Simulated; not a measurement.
# Ba4Mg2Al6, a composed functional: a self-consistent calculation at fixed positions

Program: an electronic-structure code (development build), plane waves with its own PAW datasets. The cell is a known structure type with other elements put in, then strained and with its atoms displaced. It was generated, and needn't be a real material.

## Input

Lengths are in Å, energies in eV and positions fractional. Keys for the starting density, mixing and convergence are left out.

```yaml
crystal:
  lattice:
    - [6.605596, -0.091429, 0.081639]
    - [-3.381978, 5.742673, 0.030108]
    - [0.129958, 0.130374, 10.398288]
  atoms:
    - { symbol: Ba, position: [0.376901, 0.709064, 0.090782] }
    - { symbol: Ba, position: [0.654982, 0.340057, 0.55739] }
    - { symbol: Ba, position: [0.33118, 0.697201, 0.461557] }
    - { symbol: Ba, position: [0.707463, 0.373498, 0.938502] }
    - { symbol: Mg, position: [0.049763, 0.015381, 0.991139] }
    - { symbol: Mg, position: [0.002656, 0.987734, 0.496464] }
    - { symbol: Al, position: [0.898075, 0.7258, 0.274786] }
    - { symbol: Al, position: [0.18884, 0.811914, 0.737393] }
    - { symbol: Al, position: [0.373753, 0.167405, 0.244475] }
    - { symbol: Al, position: [0.207908, 0.376275, 0.754184] }
    - { symbol: Al, position: [0.854848, 0.162729, 0.222062] }
    - { symbol: Al, position: [0.674589, 0.864406, 0.747124] }
kpoints:
  mp_grid: { grid: [3, 3, 2], shift: [0.5, 0.5, 0.0] }
magnetization:
  spin_polarized: false
scf:
  occupations: { method: fermi_dirac }
  lower_state_search: "off"
hamiltonian:
  pseudopotentials: { kind: paw }
  xc: { exchange: r2scan, correlation: pbe }
basis:
  ecutwfc: 500
```

## Result

- Free energy: -30951.3157 eV per cell, -2579.2763 eV per atom (its zero depends on the PAW datasets)
- Energy extrapolated to zero smearing: -30951.1969 eV per cell
- Valence electrons: 78
- k-points at the start of the run: 10
- Spin: not polarised

Electrons near each atom are the smooth valence density's integral over a sphere (radii in Å: Ba 1.40, Mg 1.40, Al 1.40). The spheres may overlap, only waves up to 11 Å⁻¹ are summed, and the values aren't ionic charges.

| Atom | Electrons |
|---|---|
| Ba 1 | 7.37 |
| Ba 2 | 7.37 |
| Ba 3 | 7.39 |
| Ba 4 | 7.36 |
| Mg 5 | 8.72 |
| Mg 6 | 8.77 |
| Al 7 | 1.76 |
| Al 8 | 1.77 |
| Al 9 | 1.73 |
| Al 10 | 1.71 |
| Al 11 | 1.72 |
| Al 12 | 1.70 |

Long-wave Fourier components of the smooth valence density, as its integral over the cell times exp(-iG·r), in electrons:

| h k l | d, Å | Re | Im |
|---|---|---|---|
| 0 0 1 | 10.393 | -1.30 | -0.07 |
| 1 -1 0 | 5.783 | 3.82 | -3.54 |
| 0 1 0 | 5.694 | 7.18 | 2.86 |
| 1 0 0 | 5.643 | 4.74 | -2.00 |
| 0 0 2 | 5.197 | 24.9 | -1.83 |
| 1 -1 1 | 5.073 | 5.52 | 0.52 |
| 0 1 1 | 5.048 | 5.34 | -4.38 |
| 1 -1 -1 | 5.034 | -4.34 | -0.48 |
| 1 0 1 | 5.032 | -4.45 | 0.73 |
| 0 1 -1 | 4.941 | -5.65 | -0.06 |
| 1 0 -1 | 4.889 | 5.27 | -0.71 |
| 1 0 2 | 3.890 | 6.22 | 3.49 |
| 0 1 2 | 3.888 | 9.32 | 0.52 |
| 1 -1 2 | 3.883 | 10.6 | -2.10 |

This state isn't known to be the ground state.
